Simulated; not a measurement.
# Pd4Cl4, r2SCAN: a self-consistent calculation at fixed positions

Program: an electronic-structure code (development build), plane waves with its own PAW datasets. The cell is a known structure type with other elements put in, then strained and with its atoms displaced. It was generated, and needn't be a real material.

## Input

Lengths are in Å, energies in eV and positions fractional. Keys for the starting density, mixing and convergence are left out.

```yaml
crystal:
  lattice:
    - [-3.264796, 3.160153, 4.143073]
    - [3.321546, -3.356641, 4.333029]
    - [3.166433, 3.258278, -4.29046]
  atoms:
    - { symbol: Pd, position: [0.937308, 0.980526, 0.953492] }
    - { symbol: Pd, position: [0.983077, 0.477219, 0.011243] }
    - { symbol: Pd, position: [0.48795, 0.043622, 0.515869] }
    - { symbol: Pd, position: [0.004606, 0.990324, 0.491031] }
    - { symbol: Cl, position: [0.429425, 0.157771, 0.220463] }
    - { symbol: Cl, position: [0.208792, 0.436224, 0.728933] }
    - { symbol: Cl, position: [0.555219, 0.804467, 0.730146] }
    - { symbol: Cl, position: [0.814628, 0.563901, 0.235261] }
kpoints:
  mp_grid: { grid: [4, 4, 4], shift: [0.0, 0.0, 0.0] }
magnetization:
  spin_polarized: false
scf:
  occupations: { method: gaussian, width: 0.2815 }
  lower_state_search: "off"
hamiltonian:
  pseudopotentials: { kind: paw }
  xc: r2scan
basis:
  ecutwfc: 500
```

## Result

- Free energy: -32277.4458 eV per cell, -4034.6807 eV per atom (its zero depends on the PAW datasets)
- Energy extrapolated to zero smearing: -32277.3804 eV per cell
- Valence electrons: 100
- k-points at the start of the run: 36
- Spin: not polarised

Electrons near each atom are the smooth valence density's integral over a sphere (radii in Å: Pd 1.40, Cl 1.28). The spheres may overlap, only waves up to 11 Å⁻¹ are summed, and the values aren't ionic charges.

| Atom | Electrons |
|---|---|
| Pd 1 | 17.57 |
| Pd 2 | 17.38 |
| Pd 3 | 17.23 |
| Pd 4 | 17.21 |
| Cl 5 | 6.30 |
| Cl 6 | 6.20 |
| Cl 7 | 6.67 |
| Cl 8 | 6.59 |

Long-wave Fourier components of the smooth valence density, as its integral over the cell times exp(-iG·r), in electrons:

| h k l | d, Å | Re | Im |
|---|---|---|---|
| 0 1 -1 | 5.228 | -24.3 | -3.09 |
| 0 1 0 | 5.180 | 24.7 | -3.02 |
| 1 0 -1 | 5.119 | 23.6 | 9.69 |
| 1 0 0 | 5.003 | 22.6 | 5.07 |
| 1 -1 0 | 4.629 | 0.32 | -1.86 |
| 0 0 1 | 4.492 | -0.49 | 3.84 |
| 1 1 -1 | 4.234 | 0.99 | -3.84 |
| 1 -1 -1 | 3.243 | 13.7 | 3.39 |
| 1 -1 1 | 3.206 | -17.1 | 10.4 |
| 0 2 -1 | 3.192 | 11.5 | 7.98 |
| 1 1 -2 | 3.118 | 10.4 | -8.65 |
| 2 0 -1 | 3.061 | -10.5 | 8.95 |
| 1 1 0 | 3.046 | -10.9 | 5.10 |
| 1 -2 0 | 2.796 | 25.9 | -9.16 |

This state isn't known to be the ground state.
